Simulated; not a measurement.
# La6Ga8As2, r2SCAN: a self-consistent calculation at fixed positions

Program: an electronic-structure code (development build), plane waves with its own PAW datasets. The cell is a known structure type with other elements put in, at an estimated volume. It was generated, and needn't be a real material.

## Input

Lengths are in Å, energies in eV and positions fractional. Keys for the starting density, mixing and convergence are left out.

```yaml
crystal:
  lattice:
    - [-4.105287, 4.105287, 5.69195]
    - [4.105287, -4.105287, 5.69195]
    - [4.105287, 4.105287, -5.69195]
  atoms:
    - { symbol: La, position: [0.25, 0.25, 0.0] }
    - { symbol: La, position: [0.75, 0.75, 0.0] }
    - { symbol: La, position: [0.66103, 0.83897, 0.5] }
    - { symbol: La, position: [0.83897, 0.33897, 0.17794] }
    - { symbol: La, position: [0.33897, 0.16103, 0.5] }
    - { symbol: La, position: [0.16103, 0.66103, 0.82206] }
    - { symbol: Ga, position: [0.34241, 0.55607, 0.5] }
    - { symbol: Ga, position: [0.55607, 0.05607, 0.21366] }
    - { symbol: Ga, position: [0.05607, 0.84241, 0.5] }
    - { symbol: Ga, position: [0.84241, 0.34241, 0.78634] }
    - { symbol: Ga, position: [0.15759, 0.65759, 0.21366] }
    - { symbol: Ga, position: [0.94393, 0.15759, 0.5] }
    - { symbol: Ga, position: [0.44393, 0.94393, 0.78634] }
    - { symbol: Ga, position: [0.65759, 0.44393, 0.5] }
    - { symbol: As, position: [0.0, 0.0, 0.0] }
    - { symbol: As, position: [0.5, 0.5, 0.0] }
kpoints:
  mp_grid: { grid: [3, 3, 3], shift: [0.0, 0.0, 0.0] }
magnetization:
  spin_polarized: false
scf:
  occupations: { method: fermi_dirac, width: 0.0597 }
  lower_state_search: "off"
hamiltonian:
  pseudopotentials: { kind: paw }
  xc: r2scan
basis:
  ecutwfc: 500
```

## Result

- Free energy: -77654.9130 eV per cell, -4853.4321 eV per atom (its zero depends on the PAW datasets)
- Energy extrapolated to zero smearing: -77654.8639 eV per cell
- Valence electrons: 200
- k-points at the start of the run: 6
- Spin: not polarised

Electrons near each atom are the smooth valence density's integral over a sphere (radii in Å: La 1.40, Ga 1.40, As 1.40). The spheres may overlap, only waves up to 11 Å⁻¹ are summed, and the values aren't ionic charges.

| Atom | Electrons |
|---|---|
| La 1 | 8.34 |
| La 2 | 8.34 |
| La 3 | 8.16 |
| La 4 | 8.16 |
| La 5 | 8.16 |
| La 6 | 8.16 |
| Ga 7 | 12.11 |
| Ga 8 | 12.11 |
| Ga 9 | 12.11 |
| Ga 10 | 12.11 |
| Ga 11 | 12.11 |
| Ga 12 | 12.11 |
| Ga 13 | 12.11 |
| Ga 14 | 12.11 |
| As 15 | 14.26 |
| As 16 | 14.26 |

Long-wave Fourier components of the smooth valence density, as its integral over the cell times exp(-iG·r), in electrons:

| h k l | d, Å | Re | Im |
|---|---|---|---|
| 0 0 1 | 5.806 | -1.99 | 0.00 |
| 1 -1 0 | 5.806 | -1.99 | 0.00 |
| 1 1 -1 | 5.692 | -32.0 | 0.00 |
| 1 -1 1 | 4.105 | 6.47 | 0.00 |
| 1 -1 -1 | 4.105 | 6.47 | 0.00 |
| 0 2 -1 | 4.064 | 31.2 | 0.00 |
| 1 1 0 | 4.064 | 31.2 | 0.00 |
| 1 1 -2 | 4.064 | 31.2 | 0.00 |
| 2 0 -1 | 4.064 | 31.2 | 0.00 |
| 0 1 1 | 3.495 | 3.71 | 0.00 |
| 0 1 -2 | 3.495 | -3.71 | 0.00 |
| 1 0 1 | 3.495 | -3.71 | 0.00 |
| 1 0 -2 | 3.495 | 3.71 | 0.00 |
| 1 -2 0 | 3.495 | -3.71 | 0.00 |

This state isn't known to be the ground state.
